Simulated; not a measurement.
# Tl3Tb, r2SCAN with spin-orbit coupling: a self-consistent calculation at fixed positions

Program: an electronic-structure code (development build), plane waves with its own PAW datasets. The cell is a crystal's, with a point defect. It was generated, and needn't be a real material.

## Input

Lengths are in Å, energies in eV and positions fractional. Keys for the starting density, mixing and convergence are left out.

```yaml
crystal:
  lattice:
    - [4.720991, 0.000277, -0.000859]
    - [0.000277, 4.721943, -0.000296]
    - [-0.000859, -0.000296, 4.72183]
  atoms:
    - { symbol: Tl, position: [0.951726, 0.444572, 0.615559] }
    - { symbol: Tl, position: [0.480018, 0.996432, 0.458423] }
    - { symbol: Tl, position: [0.521797, 0.409961, 0.031473] }
    - { symbol: Tb, position: [0.974355, 0.019956, 0.042097], spin: 6, spin_axis: [-0.935, -0.34472, -0.08339] }
kpoints:
  mp_grid: { grid: [4, 4, 4], shift: [0.0, 0.0, 0.0] }
magnetization:
  noncollinear: true
  spin_orbit: true
scf:
  occupations: { method: fermi_dirac, width: 0.0981 }
hamiltonian:
  pseudopotentials: { kind: paw_fr }
  xc: r2scan
basis:
  ecutwfc: 500
```

## Result

- Free energy: -44214.5500 eV per cell, -11053.6375 eV per atom (its zero depends on the PAW datasets)
- Energy extrapolated to zero smearing: -44214.5079 eV per cell
- Valence electrons: 58
- k-points at the start of the run: 64
- Spin: spinor wavefunctions
- Total spin moment of the cell: about (-5.5, -2.0, -0.5) μB

Electrons near each atom are the smooth valence density's integral over a sphere (radii in Å: Tl 1.40, Tb 1.40). The spheres may overlap, only waves up to 11 Å⁻¹ are summed, and the values aren't ionic charges. The spin moments are the program's own, under a smooth weight round each atom that overlaps its neighbours', so an atom can show some of a neighbour's spin and they needn't add up to the total.

| Atom | Electrons | Spin moment (x, y, z), μB |
|---|---|---|
| Tl 1 | 11.45 | 0.01, 0.00, 0.00 |
| Tl 2 | 11.43 | 0.01, 0.00, 0.00 |
| Tl 3 | 11.50 | 0.00, 0.00, 0.00 |
| Tb 4 | 16.78 | -5.28, -1.95, -0.47 |

Long-wave Fourier components of the smooth valence density, as the integral over the cell of the density times exp(-iG·r), in electrons:

| h k l | d, Å | Re | Im |
|---|---|---|---|
| 0 1 0 | 4.722 | 7.11 | -10.3 |
| 0 0 1 | 4.722 | 7.19 | -1.85 |
| 1 0 0 | 4.721 | 4.65 | 5.44 |
| 1 0 -1 | 3.339 | 7.19 | -3.00 |
| 0 1 -1 | 3.339 | 2.81 | 4.90 |
| 1 1 0 | 3.339 | 5.62 | -2.21 |
| 0 1 1 | 3.339 | 3.98 | -12.6 |
| 1 -1 0 | 3.338 | 2.31 | -1.84 |
| 1 0 1 | 3.338 | 5.11 | 7.36 |
| 1 1 -1 | 2.727 | 22.5 | 12.1 |
| 1 -1 -1 | 2.726 | 25.3 | 5.49 |
| 1 -1 1 | 2.726 | 24.6 | -6.69 |
| 1 1 1 | 2.726 | 28.2 | 1.00 |
| 0 2 0 | 2.361 | 20.0 | 5.69 |

A later search on this cell and these settings reached a state 1.7 meV per atom lower, so the state above isn't the ground state. An open f shell has many self-consistent states, and a run often ends in a higher one.
